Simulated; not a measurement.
# Ag2Cd4Ga2S8, PBE: a self-consistent calculation at fixed positions

Program: an electronic-structure code (development build), plane waves with its own PAW datasets. The cell is disordered. It was generated, and needn't be a real material.

## Input

Lengths are in Å, energies in eV and positions fractional. Keys for the starting density, mixing and convergence are left out.

```yaml
crystal:
  lattice:
    - [7.890392, -0.786252, -0.180621]
    - [0.618191, 6.660424, -0.945617]
    - [-1.438741, 1.111669, 7.30941]
  atoms:
    - { symbol: Ag, position: [0.091277, 0.688341, 0.64903] }
    - { symbol: Ag, position: [0.36763, 0.992203, 0.47792] }
    - { symbol: Cd, position: [0.382841, 0.970587, 0.91098] }
    - { symbol: Cd, position: [0.089527, 0.745772, 0.075028] }
    - { symbol: Cd, position: [0.801782, 0.326479, 0.90433] }
    - { symbol: Cd, position: [0.318009, 0.456852, 0.371011] }
    - { symbol: Ga, position: [0.451812, 0.520812, 0.779326] }
    - { symbol: Ga, position: [0.703203, 0.578308, 0.541034] }
    - { symbol: S, position: [0.81006, 0.934583, 0.729837] }
    - { symbol: S, position: [0.050688, 0.125068, 0.593077] }
    - { symbol: S, position: [0.93911, 0.410397, 0.347132] }
    - { symbol: S, position: [0.870508, 0.875908, 0.329677] }
    - { symbol: S, position: [0.699555, 0.175458, 0.442459] }
    - { symbol: S, position: [0.603241, 0.443843, 0.177573] }
    - { symbol: S, position: [0.140556, 0.17785, 0.090044] }
    - { symbol: S, position: [0.709046, 0.747147, 0.000808] }
kpoints:
  mp_grid: { grid: [3, 3, 3], shift: [0.0, 0.0, 0.5] }
magnetization:
  spin_polarized: false
scf:
  occupations: { method: fermi_dirac, width: 0.0156 }
  lower_state_search: "off"
hamiltonian:
  pseudopotentials: { kind: paw }
  xc: pbe
basis:
  ecutwfc: 420
```

## Result

- Free energy: -62974.6911 eV per cell, -3935.9182 eV per atom (its zero depends on the PAW datasets)
- Energy extrapolated to zero smearing: -62974.6852 eV per cell
- Valence electrons: 192
- k-points at the start of the run: 14
- Spin: not polarised

Electrons near each atom are the smooth valence density's integral over a sphere (radii in Å: Ag 1.40, Cd 1.40, Ga 1.40, S 1.32). The spheres may overlap, only waves up to 11 Å⁻¹ are summed, and the values aren't ionic charges.

| Atom | Electrons |
|---|---|
| Ag 1 | 17.83 |
| Ag 2 | 17.77 |
| Cd 3 | 18.48 |
| Cd 4 | 18.51 |
| Cd 5 | 18.50 |
| Cd 6 | 18.54 |
| Ga 7 | 11.62 |
| Ga 8 | 11.64 |
| S 9 | 5.01 |
| S 10 | 4.96 |
| S 11 | 4.99 |
| S 12 | 4.98 |
| S 13 | 5.00 |
| S 14 | 5.06 |
| S 15 | 5.03 |
| S 16 | 5.05 |

Long-wave Fourier components of the smooth valence density, as the integral over the cell of the density times exp(-iG·r), in electrons:

| h k l | d, Å | Re | Im |
|---|---|---|---|
| 1 0 0 | 7.725 | -0.18 | -18.2 |
| 0 0 1 | 7.336 | -6.06 | 14.8 |
| 0 1 0 | 6.755 | -12.7 | 18.0 |
| 1 0 -1 | 6.048 | 18.8 | 13.3 |
| 1 -1 0 | 5.099 | -22.6 | -31.5 |
| 1 1 0 | 5.072 | 14.7 | -2.11 |
| 0 1 -1 | 4.991 | 16.6 | -3.77 |
| 0 1 1 | 4.947 | 1.43 | 4.26 |
| 1 0 1 | 4.803 | -0.50 | 5.25 |
| 1 1 -1 | 4.513 | -3.11 | -19.6 |
| 1 -1 -1 | 4.499 | -24.9 | 7.04 |
| 1 -1 1 | 3.932 | -11.5 | -22.6 |
| 1 1 1 | 3.898 | 26.9 | -2.19 |
| 2 0 0 | 3.862 | -12.8 | 19.0 |

This state isn't known to be the ground state.
